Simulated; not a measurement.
# Li8Bi4Br4, PBE: a self-consistent calculation at fixed positions

Program: an electronic-structure code (development build), plane waves with its own PAW datasets. The cell is disordered. It was generated, and needn't be a real material.

## Input

Lengths are in Å, energies in eV and positions fractional. Keys for the starting density, mixing and convergence are left out.

```yaml
crystal:
  lattice:
    - [7.473922, -1.559457, 1.814376]
    - [0.105506, 7.82715, 1.218129]
    - [-0.541905, -0.316032, 6.669188]
  atoms:
    - { symbol: Li, position: [0.542587, 0.928036, 0.2902] }
    - { symbol: Li, position: [0.281424, 0.826916, 0.736064] }
    - { symbol: Li, position: [0.74618, 0.20869, 0.789345] }
    - { symbol: Li, position: [0.09839, 0.015883, 0.008102] }
    - { symbol: Li, position: [0.303972, 0.42893, 0.349435] }
    - { symbol: Li, position: [0.463794, 0.175326, 0.565631] }
    - { symbol: Li, position: [0.343189, 0.332657, 0.926784] }
    - { symbol: Li, position: [0.625586, 0.366131, 0.141579] }
    - { symbol: Bi, position: [0.886625, 0.191135, 0.29982] }
    - { symbol: Bi, position: [0.660009, 0.81638, 0.718741] }
    - { symbol: Bi, position: [0.070825, 0.478448, 0.726637] }
    - { symbol: Bi, position: [0.778046, 0.525276, 0.474525] }
    - { symbol: Br, position: [0.801201, 0.755297, 0.093324] }
    - { symbol: Br, position: [0.083571, 0.585236, 0.126882] }
    - { symbol: Br, position: [0.167936, 0.841797, 0.362023] }
    - { symbol: Br, position: [0.097279, 0.128754, 0.602829] }
kpoints:
  mp_grid: { grid: [3, 3, 3], shift: [0.0, 0.5, 0.5] }
magnetization:
  spin_polarized: false
scf:
  occupations: { method: fermi_dirac }
  lower_state_search: "off"
hamiltonian:
  pseudopotentials: { kind: paw }
  xc: pbe
basis:
  ecutwfc: 420
```

## Result

- Free energy: -62359.0997 eV per cell, -3897.4437 eV per atom (its zero depends on the PAW datasets)
- Energy extrapolated to zero smearing: -62358.9831 eV per cell
- Valence electrons: 112
- k-points at the start of the run: 14
- Spin: not polarised

Electrons near each atom are the smooth valence density's integral over a sphere (radii in Å: Li 1.40, Bi 1.40, Br 1.40). The spheres may overlap, only waves up to 11 Å⁻¹ are summed, and the values aren't ionic charges.

| Atom | Electrons |
|---|---|
| Li 1 | 2.40 |
| Li 2 | 2.48 |
| Li 3 | 2.49 |
| Li 4 | 2.48 |
| Li 5 | 2.45 |
| Li 6 | 2.46 |
| Li 7 | 2.42 |
| Li 8 | 2.53 |
| Bi 9 | 12.82 |
| Bi 10 | 12.79 |
| Bi 11 | 12.82 |
| Bi 12 | 12.81 |
| Br 13 | 6.12 |
| Br 14 | 6.14 |
| Br 15 | 6.10 |
| Br 16 | 6.09 |

Long-wave Fourier components of the smooth valence density, as its integral over the cell times exp(-iG·r), in electrons:

| h k l | d, Å | Re | Im |
|---|---|---|---|
| 0 1 0 | 7.765 | -11.0 | 2.90 |
| 1 0 0 | 7.633 | 24.7 | 17.2 |
| 0 0 1 | 6.551 | -18.2 | 3.22 |
| 1 -1 0 | 5.969 | -6.35 | 8.02 |
| 1 0 1 | 5.486 | 1.94 | -13.5 |
| 0 1 1 | 5.371 | -4.96 | 0.63 |
| 1 1 0 | 5.036 | -14.4 | -10.1 |
| 0 1 -1 | 4.709 | 11.2 | 7.57 |
| 1 0 -1 | 4.578 | -6.97 | -1.08 |
| 1 -1 1 | 4.502 | -6.42 | 6.82 |
| 1 1 1 | 4.460 | -1.40 | -7.83 |
| 1 -1 -1 | 4.328 | 12.4 | 1.52 |
| 0 2 0 | 3.883 | -0.01 | 2.32 |
| 2 0 0 | 3.816 | -9.82 | -12.0 |

This state isn't known to be the ground state.
